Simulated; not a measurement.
# Nb2C2, PBE: a self-consistent calculation at fixed positions

Program: an electronic-structure code (development build), plane waves with its own PAW datasets. The cell is strained, with displaced atoms. It was generated, and needn't be a real material.

## Input

Lengths are in Å, energies in eV and positions fractional. Keys for the starting density, mixing and convergence are left out.

```yaml
crystal:
  lattice:
    - [-2.281724, 4.540067, 2.266768]
    - [2.273419, -0.005493, 2.269449]
    - [2.269537, 2.264745, -0.00161]
  atoms:
    - { symbol: Nb, position: [0.995093, 0.967373, 0.988052] }
    - { symbol: Nb, position: [0.49739, 0.523707, 0.986944] }
    - { symbol: C, position: [0.285209, 0.755297, 0.498746] }
    - { symbol: C, position: [0.73593, 0.230095, 0.543752] }
kpoints:
  mp_grid: { grid: [4, 7, 7], shift: [0.0, 0.5, 0.5] }
magnetization:
  spin_polarized: false
scf:
  occupations: { method: fermi_dirac }
  lower_state_search: "off"
hamiltonian:
  pseudopotentials: { kind: paw }
  xc: pbe
basis:
  ecutwfc: 420
```

## Result

- Free energy: -9608.0982 eV per cell, -2402.0245 eV per atom (its zero depends on the PAW datasets)
- Energy extrapolated to zero smearing: -9608.0737 eV per cell
- Valence electrons: 34
- k-points at the start of the run: 99
- Spin: not polarised

Electrons near each atom are the smooth valence density's integral over a sphere (radii in Å: Nb 1.40, C 1.06). The spheres may overlap, only waves up to 11 Å⁻¹ are summed, and the values aren't ionic charges.

| Atom | Electrons |
|---|---|
| Nb 1 | 11.45 |
| Nb 2 | 11.79 |
| C 3 | 3.96 |
| C 4 | 3.94 |

Long-wave Fourier components of the smooth valence density, as its integral over the cell times exp(-iG·r), in electrons:

| h k l | d, Å | Re | Im |
|---|---|---|---|
| 1 0 0 | 5.248 | -1.05 | 0.22 |
| 0 1 0 | 2.739 | 0.28 | 2.20 |
| 0 1 1 | 2.738 | 0.03 | 2.09 |
| 1 0 1 | 2.735 | 0.04 | 0.03 |
| 1 -1 0 | 2.626 | 7.26 | 0.43 |
| 2 0 0 | 2.624 | 7.60 | 1.09 |
| 0 0 1 | 2.620 | 7.42 | 1.47 |
| 1 1 1 | 2.618 | 7.14 | 2.12 |
| 1 -1 -1 | 2.273 | 12.2 | -0.68 |
| 1 1 0 | 2.270 | 12.2 | 0.40 |
| 2 0 1 | 2.269 | 12.2 | 0.31 |
| 2 -1 0 | 2.088 | 0.63 | -1.42 |
| 1 0 -1 | 2.084 | 0.81 | 0.15 |
| 2 1 1 | 2.080 | 0.42 | 1.33 |

This state isn't known to be the ground state.
